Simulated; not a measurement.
# Au, PBE: a self-consistent calculation at fixed positions

Program: an electronic-structure code (development build), plane waves with its own PAW datasets. The system is an isolated atom, molecule or cluster in a periodic box.

## Input

Lengths are in Å, energies in eV and positions fractional. Keys for the starting density, mixing and convergence are left out.

```yaml
crystal:
  lattice:
    - [9.601514, 0.0, 0.0]
    - [0.0, 9.634289, 0.0]
    - [0.0, 0.0, 6.35612]
  atoms:
    - { symbol: Au, position: [0.246407, 0.281484, 0.906798] }
kpoints:
  mp_grid: { grid: [1, 1, 1], shift: [0.0, 0.0, 0.0] }
magnetization:
  spin_polarized: false
scf:
  occupations: { method: fermi_dirac }
  lower_state_search: "off"
hamiltonian:
  pseudopotentials: { kind: paw }
  xc: pbe
basis:
  ecutwfc: 420
```

## Result

- Free energy: -13146.2904 eV per cell, -13146.2904 eV per atom (its zero depends on the PAW datasets)
- Energy extrapolated to zero smearing: -13146.2210 eV per cell
- Valence electrons: 19
- k-points at the start of the run: 1
- Spin: not polarised

Electrons near each atom are the smooth valence density's integral over a sphere (radii in Å: Au 1.40). The spheres may overlap, only waves up to 11 Å⁻¹ are summed, and the values aren't ionic charges.

| Atom | Electrons |
|---|---|
| Au 1 | 17.55 |

Long-wave Fourier components of the smooth valence density, as its integral over the cell times exp(-iG·r), in electrons:

| h k l | d, Å | Re | Im |
|---|---|---|---|
| 0 1 0 | 9.634 | -3.54 | -17.7 |
| 1 0 0 | 9.601 | 0.41 | -18.0 |
| 1 1 0 | 6.801 | -16.9 | 2.99 |
| 1 -1 0 | 6.801 | 16.7 | 3.75 |
| 0 0 1 | 6.356 | 14.1 | 9.32 |
| 0 1 1 | 5.306 | 6.08 | -14.9 |
| 0 1 -1 | 5.306 | -11.3 | -11.4 |
| 1 0 1 | 5.300 | 9.18 | -13.2 |
| 1 0 -1 | 5.300 | -8.58 | -13.6 |
| 0 2 0 | 4.817 | -14.4 | 6.00 |
| 2 0 0 | 4.801 | -15.5 | -0.70 |
| 1 1 1 | 4.644 | -14.1 | -6.12 |
| 1 1 -1 | 4.644 | -11.1 | 10.6 |
| 1 -1 1 | 4.644 | 10.6 | 11.1 |

This state isn't known to be the ground state.
